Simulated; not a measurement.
# PdO2Ca2Br2, r2SCANh: a self-consistent calculation at fixed positions

Program: an electronic-structure code (development build), plane waves with its own PAW datasets. The cell is a known structure type with other elements put in, at an estimated volume. It was generated, and needn't be a real material.

## Input

Lengths are in Å, energies in eV and positions fractional. Keys for the starting density, mixing and convergence are left out.

```yaml
crystal:
  lattice:
    - [0.0, 3.861138, 0.0]
    - [3.861138, 0.0, 0.0]
    - [1.930569, 1.930569, -8.601122]
  atoms:
    - { symbol: Pd, position: [0.0, 0.0, 0.0] }
    - { symbol: O, position: [0.5, 0.0, 0.0] }
    - { symbol: O, position: [0.0, 0.5, 0.0] }
    - { symbol: Ca, position: [0.4097, 0.4097, 0.1806] }
    - { symbol: Ca, position: [0.5903, 0.5903, 0.8194] }
    - { symbol: Br, position: [0.1707, 0.1707, 0.6586] }
    - { symbol: Br, position: [0.8293, 0.8293, 0.3414] }
kpoints:
  mp_grid: { grid: [3, 3, 1], shift: [0, 0, 0] }
magnetization:
  spin_polarized: false
scf:
  occupations: { method: fermi_dirac, width: 0.0173 }
hamiltonian:
  pseudopotentials: { kind: paw }
  xc: r2scanh
total_charge: -2
basis:
  ecutwfc: 500
```

## Result

The hybrid ran on the mesh above. Its free energy and density were then corrected to a 5×5×2 mesh, by adding the change that an r2SCAN run showed between the two meshes.

- Free energy: -17335.5377 eV per cell, -2476.5054 eV per atom (its zero depends on the PAW datasets)
- Valence electrons: 66
- k-points at the start of the run: 4
- Spin: not polarised

Electrons near each atom are the smooth valence density's integral over a sphere (radii in Å: Pd 1.40, O 0.95, Ca 1.40, Br 1.40). The spheres may overlap, only waves up to 11 Å⁻¹ are summed, and the values aren't ionic charges.

| Atom | Electrons |
|---|---|
| Pd 1 | 18.51 |
| O 2 | 5.89 |
| O 3 | 5.89 |
| Ca 4 | 8.69 |
| Ca 5 | 8.69 |
| Br 6 | 6.29 |
| Br 7 | 6.29 |

Long-wave Fourier components of the smooth valence density, as its integral over the cell times exp(-iG·r), in electrons:

| h k l | d, Å | Re | Im |
|---|---|---|---|
| 0 0 1 | 8.601 | 29.6 | 0.00 |
| 0 0 2 | 4.301 | 12.2 | 0.00 |
| 0 1 0 | 3.767 | 6.23 | 0.00 |
| 0 1 1 | 3.767 | 6.22 | 0.00 |
| 1 0 0 | 3.767 | 6.23 | 0.00 |
| 1 0 1 | 3.767 | 6.22 | 0.00 |
| 0 1 2 | 3.203 | 7.34 | 0.00 |
| 0 1 -1 | 3.203 | 7.33 | 0.00 |
| 1 0 2 | 3.203 | 7.34 | 0.00 |
| 1 0 -1 | 3.203 | 7.33 | 0.00 |
| 0 0 3 | 2.867 | 14.6 | 0.00 |
| 1 1 1 | 2.730 | 17.6 | 0.00 |
| 1 -1 0 | 2.730 | 17.6 | 0.00 |
| 1 1 0 | 2.602 | 4.09 | 0.00 |

This state isn't known to be the ground state.
